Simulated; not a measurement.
# Cu4Bi4S8, a composed functional: a self-consistent calculation at fixed positions

Program: an electronic-structure code (development build), plane waves with its own PAW datasets. The cell is strained, with displaced atoms. It was generated, and needn't be a real material.

## Input

Lengths are in Å, energies in eV and positions fractional. Keys for the starting density, mixing and convergence are left out.

```yaml
crystal:
  lattice:
    - [6.26852, 0.154791, 0.147159]
    - [0.098696, 3.92755, 0.125313]
    - [0.349016, 0.466124, 14.642773]
  atoms:
    - { symbol: Cu, position: [0.751607, 0.737662, 0.171889] }
    - { symbol: Cu, position: [0.747461, 0.26344, 0.673319] }
    - { symbol: Cu, position: [0.251144, 0.758323, 0.327849] }
    - { symbol: Cu, position: [0.249688, 0.256609, 0.825897] }
    - { symbol: Bi, position: [0.229772, 0.245311, 0.061215] }
    - { symbol: Bi, position: [0.270854, 0.743881, 0.562505] }
    - { symbol: Bi, position: [0.731692, 0.248854, 0.43753] }
    - { symbol: Bi, position: [0.763638, 0.750948, 0.934453] }
    - { symbol: S, position: [0.636183, 0.246364, 0.097607] }
    - { symbol: S, position: [0.872772, 0.750154, 0.598788] }
    - { symbol: S, position: [0.134204, 0.244827, 0.402647] }
    - { symbol: S, position: [0.363918, 0.759665, 0.900023] }
    - { symbol: S, position: [0.131606, 0.745514, 0.173864] }
    - { symbol: S, position: [0.377386, 0.25556, 0.676619] }
    - { symbol: S, position: [0.618676, 0.755445, 0.322746] }
    - { symbol: S, position: [0.880066, 0.253228, 0.823667] }
kpoints:
  mp_grid: { grid: [3, 5, 2], shift: [0.5, 0.0, 0.0] }
magnetization:
  spin_polarized: false
scf:
  occupations: { method: fermi_dirac }
  lower_state_search: "off"
hamiltonian:
  pseudopotentials: { kind: paw }
  xc: { exchange: r2scan, correlation: pbe }
basis:
  ecutwfc: 500
```

## Result

- Free energy: -83412.0535 eV per cell, -5213.2533 eV per atom (its zero depends on the PAW datasets)
- Energy extrapolated to zero smearing: -83412.0478 eV per cell
- Valence electrons: 184
- k-points at the start of the run: 16
- Spin: not polarised

Electrons near each atom are the smooth valence density's integral over a sphere (radii in Å: Cu 1.40, Bi 1.40, S 1.32). The spheres may overlap, only waves up to 11 Å⁻¹ are summed, and the values aren't ionic charges.

| Atom | Electrons |
|---|---|
| Cu 1 | 18.55 |
| Cu 2 | 18.57 |
| Cu 3 | 18.57 |
| Cu 4 | 18.64 |
| Bi 5 | 12.65 |
| Bi 6 | 12.67 |
| Bi 7 | 12.64 |
| Bi 8 | 12.67 |
| S 9 | 5.37 |
| S 10 | 5.41 |
| S 11 | 5.40 |
| S 12 | 5.40 |
| S 13 | 5.41 |
| S 14 | 5.42 |
| S 15 | 5.39 |
| S 16 | 5.43 |

Long-wave Fourier components of the smooth valence density, as the integral over the cell of the density times exp(-iG·r), in electrons:

| h k l | d, Å | Re | Im |
|---|---|---|---|
| 0 0 1 | 14.609 | -0.03 | 0.69 |
| 0 0 2 | 7.305 | -9.79 | 0.24 |
| 1 0 0 | 6.258 | -0.60 | -0.41 |
| 1 0 1 | 5.848 | 0.87 | 0.22 |
| 1 0 -1 | 5.661 | 1.10 | 0.38 |
| 0 0 3 | 4.870 | -0.49 | -0.98 |
| 1 0 2 | 4.862 | 27.1 | -0.35 |
| 1 0 -2 | 4.650 | -26.8 | 0.13 |
| 1 0 3 | 3.930 | -6.83 | -1.08 |
| 0 1 0 | 3.918 | -2.14 | 0.00 |
| 0 1 1 | 3.845 | 46.1 | -1.86 |
| 1 0 -3 | 3.762 | -5.88 | -0.04 |
| 0 1 -1 | 3.727 | -45.8 | 1.86 |
| 0 0 4 | 3.652 | -37.7 | -0.31 |

This state isn't known to be the ground state.
